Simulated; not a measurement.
# Cu5Sr, r2SCAN: a self-consistent calculation at fixed positions

Program: an electronic-structure code (development build), plane waves with its own PAW datasets. The cell is a known structure type with other elements put in, then strained and with its atoms displaced. It was generated, and needn't be a real material.

## Input

Lengths are in Å, energies in eV and positions fractional. Keys for the starting density, mixing and convergence are left out.

```yaml
crystal:
  lattice:
    - [5.12282, 0.063017, 0.028384]
    - [-2.506836, 4.494976, -0.007884]
    - [0.02329, 0.005976, 4.260565]
  atoms:
    - { symbol: Cu, position: [0.486175, 0.030306, 0.517344] }
    - { symbol: Cu, position: [0.477418, 0.476211, 0.522564] }
    - { symbol: Cu, position: [0.006945, 0.518538, 0.495632] }
    - { symbol: Sr, position: [0.026017, 0.012842, 0.000308] }
    - { symbol: Cu, position: [0.318879, 0.695497, 0.986767] }
    - { symbol: Cu, position: [0.685856, 0.346703, 0.963548] }
kpoints:
  mp_grid: { grid: [4, 4, 4], shift: [0.0, 0.5, 0.5] }
magnetization:
  spin_polarized: false
scf:
  occupations: { method: fermi_dirac }
  lower_state_search: "off"
hamiltonian:
  pseudopotentials: { kind: paw }
  xc: r2scan
basis:
  ecutwfc: 500
```

## Result

- Free energy: -36710.9814 eV per cell, -6118.4969 eV per atom (its zero depends on the PAW datasets)
- Energy extrapolated to zero smearing: -36710.9393 eV per cell
- Valence electrons: 105
- k-points at the start of the run: 32
- Spin: not polarised

Electrons near each atom are the smooth valence density's integral over a sphere (radii in Å: Cu 1.40, Sr 1.40). The spheres may overlap, only waves up to 11 Å⁻¹ are summed, and the values aren't ionic charges.

| Atom | Electrons |
|---|---|
| Cu 1 | 18.61 |
| Cu 2 | 18.59 |
| Cu 3 | 18.62 |
| Sr 4 | 8.13 |
| Cu 5 | 18.56 |
| Cu 6 | 18.59 |

Long-wave Fourier components of the smooth valence density, as the integral over the cell of the density times exp(-iG·r), in electrons:

| h k l | d, Å | Re | Im |
|---|---|---|---|
| 0 1 0 | 4.526 | -25.3 | -2.25 |
| 1 0 0 | 4.505 | -23.5 | -5.49 |
| 1 -1 0 | 4.412 | -30.2 | -8.94 |
| 0 0 1 | 4.260 | -10.2 | 8.81 |
| 1 0 1 | 3.112 | 5.76 | -2.84 |
| 0 1 1 | 3.106 | 8.65 | 2.51 |
| 0 1 -1 | 3.098 | 4.09 | 7.36 |
| 1 0 -1 | 3.079 | 8.82 | 9.03 |
| 1 -1 1 | 3.077 | 3.22 | 1.23 |
| 1 -1 -1 | 3.052 | -1.63 | 4.66 |
| 1 1 0 | 2.628 | 16.7 | 2.58 |
| 1 -2 0 | 2.572 | 17.3 | 5.12 |
| 2 -1 0 | 2.561 | 15.3 | 4.39 |
| 0 2 0 | 2.263 | 24.5 | -0.52 |

This state isn't known to be the ground state.
